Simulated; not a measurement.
# Pb2Rb2F2, PBE with spin-orbit coupling: a self-consistent calculation at fixed positions

Program: an electronic-structure code (development build), plane waves with its own PAW datasets. The cell is a known structure type with other elements put in, then strained and with its atoms displaced. It was generated, and needn't be a real material.

## Input

Lengths are in Å, energies in eV and positions fractional. Keys for the starting density, mixing and convergence are left out.

```yaml
crystal:
  lattice:
    - [4.275051, -0.018801, -0.050232]
    - [-0.018801, 4.213044, -0.004245]
    - [-0.104319, -0.008817, 8.823576]
  atoms:
    - { symbol: Pb, position: [0.253961, 0.272476, 0.15742] }
    - { symbol: Pb, position: [0.739402, 0.760663, 0.827458] }
    - { symbol: Rb, position: [0.269247, 0.282185, 0.647308] }
    - { symbol: Rb, position: [0.758635, 0.748565, 0.349901] }
    - { symbol: F, position: [0.769351, 0.298758, 0.007675] }
    - { symbol: F, position: [0.248945, 0.771855, 0.991613] }
kpoints:
  mp_grid: { grid: [4, 4, 2], shift: [0.5, 0.0, 0.0] }
magnetization:
  noncollinear: true
  spin_orbit: true
scf:
  occupations: { method: fermi_dirac }
hamiltonian:
  pseudopotentials: { kind: paw_fr }
  xc: pbe
basis:
  ecutwfc: 420
```

## Result

- Free energy: -32041.3713 eV per cell, -5340.2285 eV per atom (its zero depends on the PAW datasets)
- Energy extrapolated to zero smearing: -32041.3394 eV per cell
- Valence electrons: 60
- k-points at the start of the run: 16
- Spin: spinor wavefunctions, with every site's spin moment under 0.01 μB

Electrons near each atom are the smooth valence density's integral over a sphere (radii in Å: Pb 1.40, Rb 1.40, F 0.96). The spheres may overlap, only waves up to 11 Å⁻¹ are summed, and the values aren't ionic charges.

| Atom | Electrons |
|---|---|
| Pb 1 | 11.97 |
| Pb 2 | 11.98 |
| Rb 3 | 7.52 |
| Rb 4 | 7.50 |
| F 5 | 6.64 |
| F 6 | 6.63 |

Long-wave Fourier components of the smooth valence density, as its integral over the cell times exp(-iG·r), in electrons:

| h k l | d, Å | Re | Im |
|---|---|---|---|
| 0 0 1 | 8.822 | 17.2 | 0.58 |
| 0 0 2 | 4.411 | -0.88 | -0.93 |
| 1 0 0 | 4.274 | -0.50 | -0.02 |
| 0 1 0 | 4.213 | -2.95 | 0.43 |
| 1 0 -1 | 3.882 | 7.40 | 0.39 |
| 1 0 1 | 3.811 | -6.23 | -1.87 |
| 0 1 -1 | 3.805 | 7.20 | -1.43 |
| 0 1 1 | 3.799 | -8.66 | 0.48 |
| 1 0 -2 | 3.106 | 21.7 | -1.88 |
| 0 1 -2 | 3.050 | 21.7 | -3.68 |
| 0 1 2 | 3.043 | -22.6 | 1.20 |
| 1 0 2 | 3.034 | -18.9 | -1.01 |
| 1 -1 0 | 3.014 | 12.3 | 0.15 |
| 1 1 0 | 2.987 | -12.4 | -0.26 |

This state isn't known to be the ground state.
